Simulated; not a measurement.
# CoTi, PBE: a self-consistent calculation at fixed positions

Program: an electronic-structure code (development build), plane waves with its own PAW datasets. The cell is a known structure type with other elements put in, then strained and with its atoms displaced. It was generated, and needn't be a real material.

## Input

Lengths are in Å, energies in eV and positions fractional. Keys for the starting density, mixing and convergence are left out.

```yaml
crystal:
  lattice:
    - [3.008451, 0.057663, 0.023326]
    - [0.057663, 2.949489, -0.02596]
    - [0.023326, -0.02596, 2.978997]
  atoms:
    - { symbol: Co, position: [0.994295, 0.006025, 0.000272] }
    - { symbol: Ti, position: [0.529274, 0.494808, 0.437511] }
kpoints:
  mp_grid: { grid: [6, 6, 6], shift: [0.0, 0.0, 0.0] }
magnetization:
  spin_polarized: false
scf:
  occupations: { method: fermi_dirac }
  lower_state_search: "off"
hamiltonian:
  pseudopotentials: { kind: paw }
  xc: pbe
basis:
  ecutwfc: 420
```

## Result

- Free energy: -7626.5278 eV per cell, -3813.2639 eV per atom (its zero depends on the PAW datasets)
- Energy extrapolated to zero smearing: -7626.4916 eV per cell
- Valence electrons: 29
- k-points at the start of the run: 112
- Spin: not polarised

Electrons near each atom are the smooth valence density's integral over a sphere (radii in Å: Co 1.39, Ti 1.40). The spheres may overlap, only waves up to 11 Å⁻¹ are summed, and the values aren't ionic charges.

| Atom | Electrons |
|---|---|
| Co 1 | 16.98 |
| Ti 2 | 11.21 |

Long-wave Fourier components of the smooth valence density, as its integral over the cell times exp(-iG·r), in electrons:

| h k l | d, Å | Re | Im |
|---|---|---|---|
| 1 0 0 | 3.006 | 5.47 | 1.82 |
| 0 0 1 | 2.978 | 5.90 | -2.84 |
| 0 1 0 | 2.947 | 5.33 | -0.72 |
| 1 1 0 | 2.147 | 15.3 | -0.81 |
| 1 0 1 | 2.133 | 15.1 | 1.42 |
| 0 1 -1 | 2.114 | 14.8 | -2.16 |
| 1 0 -1 | 2.099 | 14.2 | -2.38 |
| 0 1 1 | 2.076 | 14.4 | 1.67 |
| 1 -1 0 | 2.065 | 14.6 | -0.34 |
| 1 1 -1 | 1.743 | 4.94 | 2.05 |
| 1 1 1 | 1.740 | 4.48 | -0.98 |
| 1 -1 1 | 1.716 | 4.37 | -0.08 |
| 1 -1 -1 | 1.679 | 4.92 | 2.71 |
| 2 0 0 | 1.503 | 9.85 | -0.56 |

This state isn't known to be the ground state.
